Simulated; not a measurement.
# V2N4Cs2, r2SCAN: a self-consistent calculation at fixed positions

Program: an electronic-structure code (development build), plane waves with its own PAW datasets. The cell is a known structure type with other elements put in, at an estimated volume. It was generated, and needn't be a real material.

## Input

Lengths are in Å, energies in eV and positions fractional. Keys for the starting density, mixing and convergence are left out.

```yaml
crystal:
  lattice:
    - [5.21571246, 0.0, 0.0]
    - [2.60785623, -6.08999404, 0.0]
    - [0.0, 0.0, -5.42554048]
  atoms:
    - { symbol: V, position: [0.0, 0.0, 0.75] }
    - { symbol: V, position: [0.0, 0.0, 0.25] }
    - { symbol: "N", position: [0.103, 0.794, 0.0] }
    - { symbol: "N", position: [0.897, 0.206, 0.5] }
    - { symbol: "N", position: [0.897, 0.206, 0.0] }
    - { symbol: "N", position: [0.103, 0.794, 0.5] }
    - { symbol: Cs, position: [0.319, 0.362, 0.75] }
    - { symbol: Cs, position: [0.681, 0.638, 0.25] }
kpoints:
  mp_grid: { grid: [4, 3, 4], shift: [0.5, 0.5, 0.0] }
magnetization:
  spin_polarized: false
scf:
  occupations: { method: fermi_dirac }
  lower_state_search: "off"
hamiltonian:
  pseudopotentials: { kind: paw }
  xc: r2scan
basis:
  ecutwfc: 500
```

## Result

- Free energy: -18745.1135 eV per cell, -2343.1392 eV per atom (its zero depends on the PAW datasets)
- Energy extrapolated to zero smearing: -18745.0093 eV per cell
- Valence electrons: 64
- k-points at the start of the run: 18
- Spin: not polarised

Electrons near each atom are the smooth valence density's integral over a sphere (radii in Å: V 1.40, N 1.02, Cs 1.40). The spheres may overlap, only waves up to 11 Å⁻¹ are summed, and the values aren't ionic charges.

| Atom | Electrons |
|---|---|
| V 1 | 13.55 |
| V 2 | 13.55 |
| N 3 | 4.89 |
| N 4 | 4.89 |
| N 5 | 4.89 |
| N 6 | 4.89 |
| Cs 7 | 6.72 |
| Cs 8 | 6.72 |

Long-wave Fourier components of the smooth valence density, as its integral over the cell times exp(-iG·r), in electrons:

| h k l | d, Å | Re | Im |
|---|---|---|---|
| 0 1 0 | 6.090 | 19.0 | 0.00 |
| 1 0 0 | 4.795 | 30.6 | 0.00 |
| 1 1 0 | 4.795 | 30.6 | 0.00 |
| 0 1 1 | 4.051 | 7.34 | 0.00 |
| 0 1 -1 | 4.051 | -7.34 | 0.00 |
| 1 0 1 | 3.593 | 7.45 | 0.00 |
| 1 0 -1 | 3.593 | -7.45 | 0.00 |
| 1 1 1 | 3.593 | -7.45 | 0.00 |
| 1 1 -1 | 3.593 | 7.45 | 0.00 |
| 1 2 0 | 3.204 | 18.3 | 0.00 |
| 1 -1 0 | 3.204 | 18.3 | 0.00 |
| 0 2 0 | 3.045 | 3.36 | 0.00 |
| 1 2 1 | 2.759 | 1.27 | 0.00 |
| 1 2 -1 | 2.759 | -1.27 | 0.00 |

This state isn't known to be the ground state.
